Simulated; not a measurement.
# AuPb2Tb2, r2SCAN +U: a self-consistent calculation at fixed positions

Program: an electronic-structure code (development build), plane waves with its own PAW datasets. The cell is a crystal's, with a point defect. It was generated, and needn't be a real material.

## Input

Lengths are in Å, energies in eV and positions fractional. Keys for the starting density, mixing and convergence are left out.

```yaml
crystal:
  lattice:
    - [-3.395704, 6.809196, 3.25915]
    - [3.361713, -0.070553, 3.366264]
    - [3.337062, 3.398228, -0.045901]
  atoms:
    - { symbol: Au, position: [0.148307, 0.383737, 0.240848] }
    - { symbol: Pb, position: [0.98099, 0.994449, 0.997109] }
    - { symbol: Pb, position: [0.492332, 0.517244, 0.986868] }
    - { symbol: Tb, position: [0.241798, 0.762442, 0.502558] }
    - { symbol: Tb, position: [0.744416, 0.271965, 0.49074] }
kpoints:
  mp_grid: { grid: [3, 5, 5], shift: [0.0, 0.0, 0.0] }
magnetization:
  spin_polarized: false
scf:
  occupations: { method: fermi_dirac }
hamiltonian:
  pseudopotentials: { kind: paw }
  xc: r2scan
  hubbard:
    projectors: all-electron-ortho-atomic
    sites: [{ species: Tb, l: f, u_eff: 5.67 }]
basis:
  ecutwfc: 500
```

## Result

- Free energy: -56909.0775 eV per cell, -11381.8155 eV per atom (its zero depends on the PAW datasets)
- Energy extrapolated to zero smearing: -56909.0203 eV per cell
- Valence electrons: 85
- k-points at the start of the run: 38
- Spin: not polarised

Electrons near each atom are the smooth valence density's integral over a sphere (radii in Å: Au 1.40, Pb 1.40, Tb 1.40). The spheres may overlap, only waves up to 11 Å⁻¹ are summed, and the values aren't ionic charges.

| Atom | Electrons |
|---|---|
| Au 1 | 18.06 |
| Pb 2 | 12.15 |
| Pb 3 | 12.17 |
| Tb 4 | 16.66 |
| Tb 5 | 16.54 |

Eigenvalues of the Hubbard occupation matrices (for one spin):

- Tb 4 4f: 0.01 0.01 0.01 1.00 1.00 1.00 1.00
- Tb 5 4f: 0.01 0.01 0.03 1.00 1.00 1.00 1.00

Long-wave Fourier components of the smooth valence density, as its integral over the cell times exp(-iG·r), in electrons:

| h k l | d, Å | Re | Im |
|---|---|---|---|
| 1 0 0 | 7.754 | 10.7 | -13.2 |
| 1 0 1 | 4.128 | -10.3 | -9.22 |
| 0 1 0 | 4.099 | -11.6 | -8.18 |
| 0 1 1 | 4.035 | -10.4 | 10.9 |
| 1 -1 0 | 3.959 | -6.69 | 12.4 |
| 0 0 1 | 3.921 | -7.34 | -13.8 |
| 2 0 0 | 3.877 | -12.4 | -12.7 |
| 1 1 1 | 3.851 | -6.25 | 16.9 |
| 2 0 1 | 3.418 | 28.8 | 9.41 |
| 1 1 0 | 3.361 | 28.7 | 1.77 |
| 1 -1 -1 | 3.358 | 28.5 | 6.30 |
| 2 -1 0 | 3.141 | 10.7 | 6.47 |
| 1 0 -1 | 3.091 | 8.88 | 7.74 |
| 2 1 1 | 3.062 | 9.89 | 7.40 |

This state isn't known to be the ground state.
